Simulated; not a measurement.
# LiAlO2, RPBE: a self-consistent calculation at fixed positions

Program: an electronic-structure code (development build), plane waves with its own PAW datasets. The cell is strained, with displaced atoms. It was generated, and needn't be a real material.

## Input

Lengths are in Å, energies in eV and positions fractional. Keys for the starting density, mixing and convergence are left out.

```yaml
crystal:
  lattice:
    - [1.37027, 2.442607, -0.071663]
    - [-1.363643, 2.438781, -0.075495]
    - [0.004276, -1.770897, 4.927137]
  atoms:
    - { symbol: Li, position: [0.005459, 0.947142, 0.985964] }
    - { symbol: Al, position: [0.516469, 0.486233, 0.508174] }
    - { symbol: O, position: [0.248893, 0.192351, 0.684201] }
    - { symbol: O, position: [0.739318, 0.750421, 0.267975] }
kpoints:
  mp_grid: { grid: [8, 8, 4], shift: [0.5, 0.5, 0.5] }
magnetization:
  spin_polarized: false
scf:
  occupations: { method: methfessel_paxton, width: 0.0974 }
  lower_state_search: "off"
hamiltonian:
  pseudopotentials: { kind: paw }
  xc: rpbe
basis:
  ecutwfc: 420
```

## Result

- Free energy: -1889.3755 eV per cell, -472.3439 eV per atom (its zero depends on the PAW datasets)
- Energy extrapolated to zero smearing: -1889.3755 eV per cell
- Valence electrons: 18
- k-points at the start of the run: 128
- Spin: not polarised

Electrons near each atom are the smooth valence density's integral over a sphere (radii in Å: Li 1.40, Al 1.40, O 0.95). The spheres may overlap, only waves up to 11 Å⁻¹ are summed, and the values aren't ionic charges.

| Atom | Electrons |
|---|---|
| Li 1 | 3.34 |
| Al 2 | 4.32 |
| O 3 | 5.97 |
| O 4 | 5.83 |

Long-wave Fourier components of the smooth valence density, as the integral over the cell of the density times exp(-iG·r), in electrons:

| h k l | d, Å | Re | Im |
|---|---|---|---|
| 0 0 1 | 4.872 | -1.98 | -0.24 |
| 0 0 2 | 2.436 | -4.63 | -1.73 |
| 1 1 -1 | 2.428 | 2.37 | 0.44 |
| 1 0 0 | 2.346 | 1.34 | -0.09 |
| 0 1 0 | 2.339 | 2.85 | 0.75 |
| 1 0 -1 | 2.288 | -5.29 | 0.59 |
| 0 1 -1 | 2.286 | -5.66 | 0.18 |
| 1 1 0 | 2.272 | -5.41 | -1.08 |
| 1 1 -2 | 2.086 | 7.58 | -0.34 |
| 1 0 1 | 1.975 | 7.19 | 1.20 |
| 0 1 1 | 1.967 | 6.37 | 2.38 |
| 0 1 -2 | 1.876 | 3.42 | 0.06 |
| 1 0 -2 | 1.874 | 4.40 | -1.04 |
| 1 1 1 | 1.819 | 3.49 | 1.29 |

This state isn't known to be the ground state.
